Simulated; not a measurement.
# Pr3Tl, PBE: a self-consistent calculation at fixed positions

Program: an electronic-structure code (development build), plane waves with its own PAW datasets. The cell matches entry 1537799 of the Crystallography Open Database, at 1.026 times its volume per atom.

## Input

Lengths are in Å, energies in eV and positions fractional. Keys for the starting density, mixing and convergence are left out.

```yaml
crystal:
  lattice:
    - [4.96784977, 0.0, 0.0]
    - [0.0, 4.96784977, 0.0]
    - [0.0, 0.0, 4.96784977]
  atoms:
    - { symbol: Pr, position: [0.0, 0.5, 0.5] }
    - { symbol: Pr, position: [0.5, 0.0, 0.5] }
    - { symbol: Pr, position: [0.5, 0.5, 0.0] }
    - { symbol: Tl, position: [0.0, 0.0, 0.0] }
kpoints:
  mp_grid: { grid: [4, 4, 4], shift: [0.0, 0.0, 0.0] }
magnetization:
  spin_polarized: true
scf:
  occupations: { method: methfessel_paxton, width: 0.2102 }
hamiltonian:
  pseudopotentials: { kind: paw }
  xc: pbe
basis:
  ecutwfc: 420
```

## Result

- Free energy: -32248.5429 eV per cell, -8062.1357 eV per atom (its zero depends on the PAW datasets)
- Energy extrapolated to zero smearing: -32248.5394 eV per cell
- Valence electrons: 52
- k-points at the start of the run: 36 (the crystal's symmetry wasn't imposed)
- Spin: collinear
- Total spin moment of the cell: about 8.0 μB

Electrons near each atom are the smooth valence density's integral over a sphere (radii in Å: Pr 1.40, Tl 1.40). The spheres may overlap, only waves up to 11 Å⁻¹ are summed, and the values aren't ionic charges. The spin moments are the program's own, from other spheres that don't overlap.

| Atom | Electrons | Spin moment, μB |
|---|---|---|
| Pr 1 | 10.52 | 2.46 |
| Pr 2 | 10.52 | 2.46 |
| Pr 3 | 10.52 | 2.46 |
| Tl 4 | 11.39 | -0.06 |

Long-wave Fourier components of the smooth valence density, as its integral over the cell times exp(-iG·r), in electrons:

| h k l | d, Å | Re | Im |
|---|---|---|---|
| 0 0 1 | 4.968 | 0.91 | 0.00 |
| 0 1 0 | 4.968 | 0.91 | 0.00 |
| 1 0 0 | 4.968 | 0.91 | 0.00 |
| 0 1 1 | 3.513 | 1.32 | 0.00 |
| 0 1 -1 | 3.513 | 1.33 | 0.00 |
| 1 0 1 | 3.513 | 1.32 | 0.00 |
| 1 0 -1 | 3.513 | 1.33 | 0.00 |
| 1 1 0 | 3.513 | 1.32 | 0.00 |
| 1 -1 0 | 3.513 | 1.33 | 0.00 |
| 1 1 1 | 2.868 | 22.3 | 0.00 |
| 1 1 -1 | 2.868 | 22.3 | 0.00 |
| 1 -1 1 | 2.868 | 22.3 | 0.00 |
| 1 -1 -1 | 2.868 | 22.3 | 0.00 |
| 0 0 2 | 2.484 | 17.8 | 0.00 |

This state isn't known to be the ground state. An open f shell has many self-consistent states, and a run often ends in a higher one.
